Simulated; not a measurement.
# VAl7P8, r2SCAN +U: a self-consistent calculation at fixed positions

Program: an electronic-structure code (development build), plane waves with its own PAW datasets. The cell is a crystal's, with a point defect. It was generated, and needn't be a real material.

## Input

Lengths are in Å, energies in eV and positions fractional. Keys for the starting density, mixing and convergence are left out.

```yaml
crystal:
  lattice:
    - [0.0, 5.49002545, 5.49002545]
    - [5.49002545, 0.0, 5.49002545]
    - [5.49002545, 5.49002545, 0.0]
  atoms:
    - { symbol: V, position: [0.0, 0.0, 0.0], spin: 1.0 }
    - { symbol: Al, position: [0.0, 0.0, 0.5] }
    - { symbol: Al, position: [0.0, 0.5, 0.0] }
    - { symbol: Al, position: [0.0, 0.5, 0.5] }
    - { symbol: Al, position: [0.5, 0.0, 0.0] }
    - { symbol: Al, position: [0.5, 0.0, 0.5] }
    - { symbol: Al, position: [0.5, 0.5, 0.0] }
    - { symbol: Al, position: [0.5, 0.5, 0.5] }
    - { symbol: P, position: [0.129241136, 0.129241136, 0.129241136] }
    - { symbol: P, position: [0.129241136, 0.129241136, 0.612276593] }
    - { symbol: P, position: [0.129241136, 0.612276593, 0.129241136] }
    - { symbol: P, position: [0.125, 0.625, 0.625] }
    - { symbol: P, position: [0.612276593, 0.129241136, 0.129241136] }
    - { symbol: P, position: [0.625, 0.125, 0.625] }
    - { symbol: P, position: [0.625, 0.625, 0.125] }
    - { symbol: P, position: [0.625, 0.625, 0.625] }
kpoints:
  mp_grid: { grid: [3, 3, 3], shift: [0.0, 0.0, 0.0] }
magnetization:
  spin_polarized: true
scf:
  occupations: { method: fermi_dirac, width: 0.0269 }
hamiltonian:
  pseudopotentials: { kind: paw }
  xc: r2scan
  hubbard:
    projectors: all-electron-ortho-atomic
    sites: [{ species: V, l: d, u_eff: 6.29 }]
basis:
  ecutwfc: 500
total_charge: 1
```

## Result

- Free energy: -12785.2452 eV per cell, -799.0778 eV per atom (its zero depends on the PAW datasets)
- Energy extrapolated to zero smearing: -12785.2370 eV per cell
- Valence electrons: 73
- k-points at the start of the run: 14 (the crystal's symmetry wasn't imposed)
- Spin: collinear
- Total spin moment of the cell: about 1.4 μB

Electrons near each atom are the smooth valence density's integral over a sphere (radii in Å: V 1.40, Al 1.40, P 1.39). The spheres may overlap, only waves up to 11 Å⁻¹ are summed, and the values aren't ionic charges. The spin moments are the program's own, from other spheres that don't overlap.

| Atom | Electrons | Spin moment, μB |
|---|---|---|
| V 1 | 11.85 | 2.23 |
| Al 2 | 2.27 | 0.00 |
| Al 3 | 2.27 | 0.00 |
| Al 4 | 2.27 | 0.00 |
| Al 5 | 2.27 | 0.00 |
| Al 6 | 2.27 | 0.00 |
| Al 7 | 2.27 | 0.00 |
| Al 8 | 2.24 | 0.00 |
| P 9 | 4.73 | -0.17 |
| P 10 | 4.73 | -0.17 |
| P 11 | 4.73 | -0.17 |
| P 12 | 4.73 | 0.00 |
| P 13 | 4.73 | -0.17 |
| P 14 | 4.73 | 0.00 |
| P 15 | 4.73 | 0.00 |
| P 16 | 4.73 | 0.00 |

Eigenvalues of the Hubbard occupation matrices (spin up; spin down):

- V 1 3d: 0.03 0.12 0.91 0.91 0.99; 0.02 0.03 0.08 0.08 0.11

Long-wave Fourier components of the smooth valence density, as its integral over the cell times exp(-iG·r), in electrons:

| h k l | d, Å | Re | Im |
|---|---|---|---|
| 0 0 1 | 6.339 | 8.89 | -0.45 |
| 0 1 0 | 6.339 | 8.89 | -0.45 |
| 1 0 0 | 6.339 | 8.89 | -0.45 |
| 1 1 1 | 6.339 | 8.89 | 0.45 |
| 0 1 1 | 5.490 | 8.37 | 0.00 |
| 1 0 1 | 5.490 | 8.38 | 0.00 |
| 1 1 0 | 5.490 | 8.38 | 0.00 |
| 0 1 -1 | 3.882 | 8.54 | 0.00 |
| 1 0 -1 | 3.882 | 8.60 | 0.00 |
| 1 1 2 | 3.882 | 8.60 | 0.00 |
| 1 -1 0 | 3.882 | 8.60 | 0.00 |
| 1 2 1 | 3.882 | 8.60 | 0.00 |
| 2 1 1 | 3.882 | 8.54 | 0.00 |
| 1 1 -1 | 3.311 | 8.05 | -0.10 |

This state isn't known to be the ground state.
